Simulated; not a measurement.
# F3KMn, a composed functional: a self-consistent calculation at fixed positions

Program: an electronic-structure code (development build), plane waves with its own PAW datasets. The cell is strained, with displaced atoms. It was generated, and needn't be a real material.

## Input

Lengths are in Å, energies in eV and positions fractional. Keys for the starting density, mixing and convergence are left out.

```yaml
crystal:
  lattice:
    - [4.167028, 0.009464, 0.006071]
    - [0.009464, 4.094824, -0.009131]
    - [0.006071, -0.009131, 4.127584]
  atoms:
    - { symbol: F, position: [0.506309, 0.98017, 0.023454], spin: 0.0 }
    - { symbol: F, position: [0.99514, 0.567537, 0.978161], spin: 0.0 }
    - { symbol: F, position: [0.027322, 0.990722, 0.47485], spin: 0.0 }
    - { symbol: K, position: [0.508403, 0.557212, 0.529606], spin: 0.0 }
    - { symbol: Mn, position: [0.990237, 0.03122, 0.967779], spin: 4.5 }
kpoints:
  mp_grid: { grid: [3, 3, 3], shift: [0, 0, 0] }
magnetization:
  spin_polarized: true
scf:
  occupations: { method: cold, width: 0.0347 }
hamiltonian:
  pseudopotentials: { kind: paw }
  xc:
    exchange: pbe
    correlation: pbe
    exx: { coeff: 0.353, omega: 0.297 }
basis:
  ecutwfc: 420
```

## Result

The hybrid ran on the mesh above. Its free energy and density were then corrected to a 4×5×4 mesh, by adding the change that a PBE run showed between the two meshes.

- Free energy: -7867.0407 eV per cell, -1573.4081 eV per atom (its zero depends on the PAW datasets)
- Valence electrons: 45
- k-points at the start of the run: 14
- Spin: collinear
- Total spin moment of the cell: about 5.0 μB

Electrons near each atom are the smooth valence density's integral over a sphere (radii in Å: F 0.96, K 1.40, Mn 1.40). The spheres may overlap, only waves up to 11 Å⁻¹ are summed, and the values aren't ionic charges. The spin moments are the program's own, from other spheres that don't overlap.

| Atom | Electrons | Spin moment, μB |
|---|---|---|
| F 1 | 6.79 | 0.06 |
| F 2 | 6.82 | 0.07 |
| F 3 | 6.79 | 0.06 |
| K 4 | 7.84 | 0.00 |
| Mn 5 | 14.40 | 4.04 |

Long-wave Fourier components of the smooth valence density, as its integral over the cell times exp(-iG·r), in electrons:

| h k l | d, Å | Re | Im |
|---|---|---|---|
| 1 0 0 | 4.167 | 11.8 | 0.43 |
| 0 0 1 | 4.128 | 11.7 | 2.51 |
| 0 1 0 | 4.095 | 12.5 | 3.68 |
| 1 0 1 | 2.937 | 9.18 | 3.53 |
| 1 0 -1 | 2.928 | 9.79 | -0.18 |
| 1 1 0 | 2.927 | 9.54 | -2.33 |
| 1 -1 0 | 2.914 | 9.53 | 1.32 |
| 0 1 -1 | 2.913 | 9.41 | 0.14 |
| 0 1 1 | 2.901 | 9.22 | -2.23 |
| 1 1 -1 | 2.389 | -8.79 | 0.51 |
| 1 1 1 | 2.386 | -8.49 | 4.12 |
| 1 -1 1 | 2.386 | -9.18 | 2.66 |
| 1 -1 -1 | 2.375 | -8.24 | -0.95 |
| 2 0 0 | 2.083 | 23.5 | -0.84 |

This state isn't known to be the ground state.
